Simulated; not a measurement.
# GdS5, PBE: a self-consistent calculation at fixed positions

Program: an electronic-structure code (development build), plane waves with its own PAW datasets. The system is an isolated atom, molecule or cluster in a periodic box.

## Input

Lengths are in Å, energies in eV and positions fractional. Keys for the starting density, mixing and convergence are left out.

```yaml
crystal:
  lattice:
    - [14.456047, 0.0, 0.0]
    - [0.0, 14.456047, 0.0]
    - [0.0, 0.0, 14.456047]
  atoms:
    - { symbol: Gd, position: [0.5, 0.5, 0.5], spin: 7 }
    - { symbol: S, position: [0.5, 0.654501006, 0.5] }
    - { symbol: S, position: [0.5, 0.345498994, 0.5] }
    - { symbol: S, position: [0.654501006, 0.5, 0.5] }
    - { symbol: S, position: [0.5, 0.5, 0.654501006] }
    - { symbol: S, position: [0.5, 0.5, 0.345498994] }
kpoints:
  mp_grid: { grid: [1, 1, 1], shift: [0.0, 0.0, 0.0] }
magnetization:
  spin_polarized: true
scf:
  occupations: { method: gaussian, width: 0.0289 }
hamiltonian:
  pseudopotentials: { kind: paw }
  xc: pbe
basis:
  ecutwfc: 420
```

## Result

- Free energy: -13834.8750 eV per cell, -2305.8125 eV per atom (its zero depends on the PAW datasets)
- Energy extrapolated to zero smearing: -13834.8750 eV per cell
- Valence electrons: 48
- k-points at the start of the run: 1
- Spin: collinear
- Total spin moment of the cell: about 2.0 μB

Electrons near each atom are the smooth valence density's integral over a sphere (radii in Å: Gd 1.40, S 1.32). The spheres may overlap, only waves up to 11 Å⁻¹ are summed, and the values aren't ionic charges. The spin moments are the program's own, from other spheres that don't overlap.

| Atom | Electrons | Spin moment, μB |
|---|---|---|
| Gd 1 | 17.12 | 5.98 |
| S 2 | 5.15 | -0.44 |
| S 3 | 5.15 | -0.44 |
| S 4 | 5.17 | -0.72 |
| S 5 | 5.15 | -0.44 |
| S 6 | 5.15 | -0.44 |

Long-wave Fourier components of the smooth valence density, as its integral over the cell times exp(-iG·r), in electrons:

| h k l | d, Å | Re | Im |
|---|---|---|---|
| 0 0 1 | 14.456 | -41.3 | 0.00 |
| 0 1 0 | 14.456 | -41.3 | 0.00 |
| 1 0 0 | 14.456 | -43.8 | 4.84 |
| 0 1 1 | 10.222 | 35.1 | 0.00 |
| 0 1 -1 | 10.222 | 35.1 | 0.00 |
| 1 0 1 | 10.222 | 37.5 | -4.67 |
| 1 0 -1 | 10.222 | 37.5 | -4.67 |
| 1 1 0 | 10.222 | 37.5 | -4.67 |
| 1 -1 0 | 10.222 | 37.5 | -4.67 |
| 1 1 1 | 8.346 | -31.6 | 4.50 |
| 1 1 -1 | 8.346 | -31.6 | 4.50 |
| 1 -1 1 | 8.346 | -31.6 | 4.50 |
| 1 -1 -1 | 8.346 | -31.6 | 4.50 |
| 0 0 2 | 7.228 | 27.8 | 0.00 |

This state isn't known to be the ground state.
